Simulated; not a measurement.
# Tl2Tb2, PBE: a self-consistent calculation at fixed positions

Program: an electronic-structure code (development build), plane waves with its own PAW datasets. The cell is strained, with displaced atoms. It was generated, and needn't be a real material.

## Input

Lengths are in Å, energies in eV and positions fractional. Keys for the starting density, mixing and convergence are left out.

```yaml
crystal:
  lattice:
    - [7.695484, 0.021337, -0.036708]
    - [0.010668, 3.799995, 0.002529]
    - [-0.018354, 0.002529, 3.841194]
  atoms:
    - { symbol: Tl, position: [0.225869, 0.488583, 0.602718] }
    - { symbol: Tl, position: [0.768656, 0.435627, 0.469303] }
    - { symbol: Tb, position: [0.997499, 0.998153, 0.056385] }
    - { symbol: Tb, position: [0.488141, 0.983602, 0.941322] }
kpoints:
  mp_grid: { grid: [3, 5, 5], shift: [0.0, 0.5, 0.0] }
magnetization:
  spin_polarized: false
scf:
  occupations: { method: fermi_dirac }
  lower_state_search: "off"
hamiltonian:
  pseudopotentials: { kind: paw }
  xc: pbe
basis:
  ecutwfc: 420
```

## Result

- Free energy: -42767.0583 eV per cell, -10691.7646 eV per atom (its zero depends on the PAW datasets)
- Energy extrapolated to zero smearing: -42766.2332 eV per cell
- Valence electrons: 64
- k-points at the start of the run: 38
- Spin: not polarised

Electrons near each atom are the smooth valence density's integral over a sphere (radii in Å: Tl 1.40, Tb 1.40). The spheres may overlap, only waves up to 11 Å⁻¹ are summed, and the values aren't ionic charges.

| Atom | Electrons |
|---|---|
| Tl 1 | 11.45 |
| Tl 2 | 11.41 |
| Tb 3 | 16.91 |
| Tb 4 | 16.84 |

Long-wave Fourier components of the smooth valence density, as its integral over the cell times exp(-iG·r), in electrons:

| h k l | d, Å | Re | Im |
|---|---|---|---|
| 1 0 0 | 7.695 | 3.19 | -0.97 |
| 2 0 0 | 3.848 | 10.4 | 1.91 |
| 0 0 1 | 3.841 | 10.1 | 3.76 |
| 0 1 0 | 3.800 | 10.6 | -2.48 |
| 1 0 -1 | 3.450 | -8.44 | 6.38 |
| 1 0 1 | 3.424 | 4.90 | -10.7 |
| 1 1 0 | 3.415 | 0.72 | -1.79 |
| 1 -1 0 | 3.400 | -4.51 | 1.44 |
| 2 0 -1 | 2.731 | 29.7 | 4.17 |
| 2 1 0 | 2.711 | 32.8 | 6.38 |
| 2 0 1 | 2.705 | 31.3 | -0.40 |
| 0 1 1 | 2.703 | 29.7 | 1.42 |
| 0 1 -1 | 2.700 | 30.8 | 6.26 |
| 2 -1 0 | 2.696 | 32.1 | -1.53 |

This state isn't known to be the ground state.
